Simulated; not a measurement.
# Ba2O6Ce2, PBE: a self-consistent calculation at fixed positions

Program: an electronic-structure code (development build), plane waves with its own PAW datasets. The cell is disordered. It was generated, and needn't be a real material.

## Input

Lengths are in Å, energies in eV and positions fractional. Keys for the starting density, mixing and convergence are left out.

```yaml
crystal:
  lattice:
    - [5.823784, -0.398056, 0.28563]
    - [0.67342, 5.464756, -0.379594]
    - [-0.490281, 2.497112, 5.916265]
  atoms:
    - { symbol: Ba, position: [0.358986, 0.334386, 0.026747] }
    - { symbol: Ba, position: [0.54022, 0.52292, 0.486486] }
    - { symbol: O, position: [0.765175, 0.202544, 0.895041] }
    - { symbol: O, position: [0.80693, 0.667482, 0.768503] }
    - { symbol: O, position: [0.587449, 0.882834, 0.110881] }
    - { symbol: O, position: [0.692819, 0.914931, 0.855933] }
    - { symbol: O, position: [0.418604, 0.858767, 0.763192] }
    - { symbol: O, position: [0.904149, 0.41499, 0.004136] }
    - { symbol: Ce, position: [0.03064, 0.801474, 0.165578] }
    - { symbol: Ce, position: [0.031119, 0.10016, 0.574662] }
kpoints:
  mp_grid: { grid: [3, 4, 3], shift: [0.0, 0.0, 0.0] }
magnetization:
  spin_polarized: false
scf:
  occupations: { method: fermi_dirac }
  lower_state_search: "off"
hamiltonian:
  pseudopotentials: { kind: paw }
  xc: pbe
basis:
  ecutwfc: 420
```

## Result

- Free energy: -28443.0043 eV per cell, -2844.3004 eV per atom (its zero depends on the PAW datasets)
- Energy extrapolated to zero smearing: -28442.6732 eV per cell
- Valence electrons: 80
- k-points at the start of the run: 19
- Spin: not polarised

Electrons near each atom are the smooth valence density's integral over a sphere (radii in Å: Ba 1.40, O 0.95, Ce 1.40). The spheres may overlap, only waves up to 11 Å⁻¹ are summed, and the values aren't ionic charges.

| Atom | Electrons |
|---|---|
| Ba 1 | 7.43 |
| Ba 2 | 7.44 |
| O 3 | 5.49 |
| O 4 | 5.44 |
| O 5 | 5.51 |
| O 6 | 5.44 |
| O 7 | 5.44 |
| O 8 | 5.44 |
| Ce 9 | 9.33 |
| Ce 10 | 9.29 |

Long-wave Fourier components of the smooth valence density, as its integral over the cell times exp(-iG·r), in electrons:

| h k l | d, Å | Re | Im |
|---|---|---|---|
| 0 0 1 | 6.102 | 15.2 | 9.59 |
| 1 0 0 | 5.819 | 1.58 | 11.9 |
| 0 1 0 | 5.231 | 5.80 | 5.78 |
| 0 1 1 | 4.786 | 3.28 | 4.73 |
| 1 0 -1 | 4.383 | 7.64 | 10.4 |
| 1 0 1 | 4.058 | -9.15 | 4.54 |
| 1 1 0 | 4.038 | -1.13 | -3.62 |
| 1 -1 0 | 3.757 | 4.43 | 4.36 |
| 1 1 1 | 3.707 | -3.82 | 6.91 |
| 1 -1 -1 | 3.686 | -7.39 | 3.88 |
| 0 1 -1 | 3.468 | 0.55 | -3.78 |
| 1 1 -1 | 3.107 | -18.2 | 9.98 |
| 0 1 2 | 3.094 | -4.24 | -19.7 |
| 0 0 2 | 3.051 | 3.71 | -3.18 |

This state isn't known to be the ground state.
